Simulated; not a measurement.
# O12Ti4B4, PBE +U: a self-consistent calculation at fixed positions

Program: an electronic-structure code (development build), plane waves with its own PAW datasets. The cell matches entry 8103469 of the Crystallography Open Database, at 1.011 times its volume per atom.

## Input

Lengths are in Å, energies in eV and positions fractional. Keys for the starting density, mixing and convergence are left out.

```yaml
crystal:
  lattice:
    - [4.68874043, 2.70705191, 10.0013283]
    - [-2.34437022, 1.35352596, 5.00066415]
    - [0.0, -2.70704187, 5.00066415]
  atoms:
    - { symbol: O, position: [0.475815, 0.25, 0.54837] }
    - { symbol: O, position: [0.975815, 0.25, 0.54837] }
    - { symbol: O, position: [0.274185, 0.95163, 0.25] }
    - { symbol: O, position: [0.774185, 0.95163, 0.25] }
    - { symbol: O, position: [0.125, 0.54837, 0.95163] }
    - { symbol: O, position: [0.625, 0.54837, 0.95163] }
    - { symbol: O, position: [0.024185, 0.75, 0.45163] }
    - { symbol: O, position: [0.524185, 0.75, 0.45163] }
    - { symbol: O, position: [0.225815, 0.04837, 0.75] }
    - { symbol: O, position: [0.725815, 0.04837, 0.75] }
    - { symbol: O, position: [0.375, 0.45163, 0.04837] }
    - { symbol: O, position: [0.875, 0.45163, 0.04837] }
    - { symbol: Ti, position: [0.0, 0.0, 0.0] }
    - { symbol: Ti, position: [0.5, 0.0, 0.0] }
    - { symbol: Ti, position: [0.25, 0.5, 0.5] }
    - { symbol: Ti, position: [0.75, 0.5, 0.5] }
    - { symbol: B, position: [0.125, 0.25, 0.25] }
    - { symbol: B, position: [0.625, 0.25, 0.25] }
    - { symbol: B, position: [0.375, 0.75, 0.75] }
    - { symbol: B, position: [0.875, 0.75, 0.75] }
kpoints:
  mp_grid: { grid: [3, 5, 5], shift: [0.0, 0.5, 0.5] }
magnetization:
  spin_polarized: true
scf:
  occupations: { method: fermi_dirac, width: 0.0813 }
hamiltonian:
  pseudopotentials: { kind: paw }
  xc: pbe
  hubbard:
    projectors: all-electron-ortho-atomic
    sites: [{ species: Ti, l: d, u: 3.59, j: 0.73 }]
basis:
  ecutwfc: 420
```

## Result

- Free energy: -17447.1641 eV per cell, -872.3582 eV per atom (its zero depends on the PAW datasets)
- Energy extrapolated to zero smearing: -17447.1641 eV per cell
- Valence electrons: 132
- k-points at the start of the run: 24
- Spin: collinear
- Total spin moment of the cell: about 4.0 μB

Electrons near each atom are the smooth valence density's integral over a sphere (radii in Å: O 0.95, Ti 1.40, B 1.15). The spheres may overlap, only waves up to 11 Å⁻¹ are summed, and the values aren't ionic charges. The spin moments are the program's own, from other spheres that don't overlap.

| Atom | Electrons | Spin moment, μB |
|---|---|---|
| O 1 | 5.91 | 0.00 |
| O 2 | 5.91 | 0.00 |
| O 3 | 5.91 | 0.00 |
| O 4 | 5.91 | 0.00 |
| O 5 | 5.91 | 0.00 |
| O 6 | 5.91 | 0.00 |
| O 7 | 5.91 | 0.00 |
| O 8 | 5.91 | 0.00 |
| O 9 | 5.91 | 0.00 |
| O 10 | 5.91 | 0.00 |
| O 11 | 5.91 | 0.00 |
| O 12 | 5.91 | 0.00 |
| Ti 13 | 11.20 | 0.73 |
| Ti 14 | 11.20 | 0.73 |
| Ti 15 | 11.20 | 0.73 |
| Ti 16 | 11.20 | 0.73 |
| B 17 | 5.06 | 0.01 |
| B 18 | 5.06 | 0.01 |
| B 19 | 5.06 | 0.01 |
| B 20 | 5.06 | 0.01 |

Long-wave Fourier components of the smooth valence density, as its integral over the cell times exp(-iG·r), in electrons:

| h k l | d, Å | Re | Im |
|---|---|---|---|
| 0 0 1 | 3.920 | 0.07 | 0.00 |
| 0 1 0 | 3.920 | -0.07 | 0.00 |
| 2 1 0 | 3.571 | 18.4 | 0.00 |
| 2 0 1 | 3.571 | 18.4 | 0.00 |
| 0 1 1 | 3.571 | 18.7 | 0.00 |
| 4 1 1 | 2.755 | 37.6 | 0.00 |
| 2 1 2 | 2.755 | 37.9 | 0.00 |
| 2 2 1 | 2.755 | 37.9 | 0.00 |
| 4 2 2 | 2.500 | -26.0 | 0.00 |
| 4 1 2 | 2.413 | 0.16 | 0.00 |
| 4 2 1 | 2.413 | -0.16 | 0.00 |
| 2 0 -1 | 2.344 | 4.87 | 0.00 |
| 2 -1 0 | 2.344 | 4.87 | 0.00 |
| 0 1 -1 | 2.344 | 4.67 | 0.00 |

This state isn't known to be the ground state.
